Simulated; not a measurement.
# Ni2GdSn, r2SCAN: a self-consistent calculation at fixed positions

Program: an electronic-structure code (development build), plane waves with its own PAW datasets. The cell is a known structure type with other elements put in, then strained and with its atoms displaced. It was generated, and needn't be a real material.

## Input

Lengths are in Å, energies in eV and positions fractional. Keys for the starting density, mixing and convergence are left out.

```yaml
crystal:
  lattice:
    - [0.005747, 3.181943, 3.174766]
    - [3.177258, 0.014072, 3.166441]
    - [3.186148, 3.182509, 0.005182]
  atoms:
    - { symbol: Ni, position: [0.273528, 0.278792, 0.222928] }
    - { symbol: Ni, position: [0.771697, 0.75082, 0.741692] }
    - { symbol: Gd, position: [0.493957, 0.473416, 0.493346] }
    - { symbol: Sn, position: [0.949588, 0.010899, 0.015852] }
kpoints:
  mp_grid: { grid: [5, 5, 5], shift: [0.0, 0.5, 0.0] }
magnetization:
  spin_polarized: false
scf:
  occupations: { method: cold, width: 0.0979 }
hamiltonian:
  pseudopotentials: { kind: paw }
  xc: r2scan
basis:
  ecutwfc: 500
```

## Result

- Free energy: -27068.2556 eV per cell, -6767.0639 eV per atom (its zero depends on the PAW datasets)
- Energy extrapolated to zero smearing: -27068.2637 eV per cell
- Valence electrons: 68
- k-points at the start of the run: 63
- Spin: not polarised

Electrons near each atom are the smooth valence density's integral over a sphere (radii in Å: Ni 1.38, Gd 1.40, Sn 1.40). The spheres may overlap, only waves up to 11 Å⁻¹ are summed, and the values aren't ionic charges.

| Atom | Electrons |
|---|---|
| Ni 1 | 17.83 |
| Ni 2 | 17.79 |
| Gd 3 | 16.18 |
| Sn 4 | 12.54 |

Long-wave Fourier components of the smooth valence density, as its integral over the cell times exp(-iG·r), in electrons:

| h k l | d, Å | Re | Im |
|---|---|---|---|
| 1 1 1 | 3.675 | -1.45 | -1.73 |
| 0 0 1 | 3.667 | -1.03 | -1.27 |
| 1 0 0 | 3.666 | -3.39 | 2.53 |
| 0 1 0 | 3.653 | -5.19 | -2.46 |
| 0 1 1 | 3.179 | -8.81 | 0.35 |
| 1 0 1 | 3.175 | -8.64 | 3.62 |
| 1 1 0 | 3.168 | -8.05 | 10.9 |
| 1 1 2 | 2.252 | 36.5 | 2.20 |
| 2 1 1 | 2.247 | 35.0 | -1.21 |
| 1 0 -1 | 2.245 | 35.4 | -3.36 |
| 1 2 1 | 2.243 | 35.3 | -1.34 |
| 1 -1 0 | 2.241 | 36.1 | 0.12 |
| 0 1 -1 | 2.238 | 35.8 | -3.47 |
| 2 1 2 | 1.919 | -0.87 | -0.26 |

This state isn't known to be the ground state.
